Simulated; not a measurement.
# Ca2Cu2F8, PBE: a self-consistent calculation at fixed positions

Program: an electronic-structure code (development build), plane waves with its own PAW datasets. The cell is strained, with displaced atoms. It was generated, and needn't be a real material.

## Input

Lengths are in Å, energies in eV and positions fractional. Keys for the starting density, mixing and convergence are left out.

```yaml
crystal:
  lattice:
    - [0.064987, 5.15155, -0.019335]
    - [5.341145, 0.064987, -0.074427]
    - [2.77449, 2.626823, -5.050487]
  atoms:
    - { symbol: Ca, position: [0.246477, 0.270973, 0.495938] }
    - { symbol: Ca, position: [0.744459, 0.771922, 0.500442] }
    - { symbol: Cu, position: [0.505522, 0.996597, 0.014109] }
    - { symbol: Cu, position: [0.975122, 0.50266, 0.996676] }
    - { symbol: F, position: [0.777724, 0.275186, 0.750766] }
    - { symbol: F, position: [0.325492, 0.461674, 0.719404] }
    - { symbol: F, position: [0.443743, 0.940721, 0.757377] }
    - { symbol: F, position: [0.960258, 0.779677, 0.755258] }
    - { symbol: F, position: [0.719368, 0.554211, 0.236929] }
    - { symbol: F, position: [0.186406, 0.706057, 0.27075] }
    - { symbol: F, position: [0.047172, 0.232437, 0.237336] }
    - { symbol: F, position: [0.528987, 0.028232, 0.286781] }
kpoints:
  mp_grid: { grid: [4, 4, 4], shift: [0.5, 0.0, 0.5] }
magnetization:
  spin_polarized: false
scf:
  occupations: { method: fermi_dirac }
  lower_state_search: "off"
hamiltonian:
  pseudopotentials: { kind: paw }
  xc: pbe
basis:
  ecutwfc: 420
```

## Result

- Free energy: -23358.1948 eV per cell, -1946.5162 eV per atom (its zero depends on the PAW datasets)
- Energy extrapolated to zero smearing: -23358.0767 eV per cell
- Valence electrons: 114
- k-points at the start of the run: 32
- Spin: not polarised

Electrons near each atom are the smooth valence density's integral over a sphere (radii in Å: Ca 1.40, Cu 1.40, F 0.96). The spheres may overlap, only waves up to 11 Å⁻¹ are summed, and the values aren't ionic charges.

| Atom | Electrons |
|---|---|
| Ca 1 | 8.63 |
| Ca 2 | 8.72 |
| Cu 3 | 19.89 |
| Cu 4 | 21.05 |
| F 5 | 6.83 |
| F 6 | 6.75 |
| F 7 | 6.74 |
| F 8 | 6.91 |
| F 9 | 6.84 |
| F 10 | 6.78 |
| F 11 | 6.80 |
| F 12 | 6.78 |

Long-wave Fourier components of the smooth valence density, as its integral over the cell times exp(-iG·r), in electrons:

| h k l | d, Å | Re | Im |
|---|---|---|---|
| 0 0 1 | 5.002 | 16.2 | -1.14 |
| 0 1 1 | 4.766 | -0.40 | -0.54 |
| 0 1 0 | 4.656 | -0.76 | 2.22 |
| 1 0 1 | 4.592 | 1.34 | 4.04 |
| 1 0 0 | 4.566 | -0.90 | 2.74 |
| 1 1 1 | 3.753 | -29.7 | -0.22 |
| 1 -1 0 | 3.662 | -30.1 | -0.71 |
| 1 1 2 | 3.038 | -41.1 | 0.01 |
| 1 -1 -1 | 2.975 | -38.6 | -5.90 |
| 1 1 0 | 2.967 | -40.4 | -0.65 |
| 1 -1 1 | 2.935 | -37.2 | -2.79 |
| 0 1 2 | 2.865 | -1.42 | 1.26 |
| 1 0 2 | 2.808 | -0.23 | 4.04 |
| 0 1 -1 | 2.793 | -0.04 | 1.01 |

This state isn't known to be the ground state.
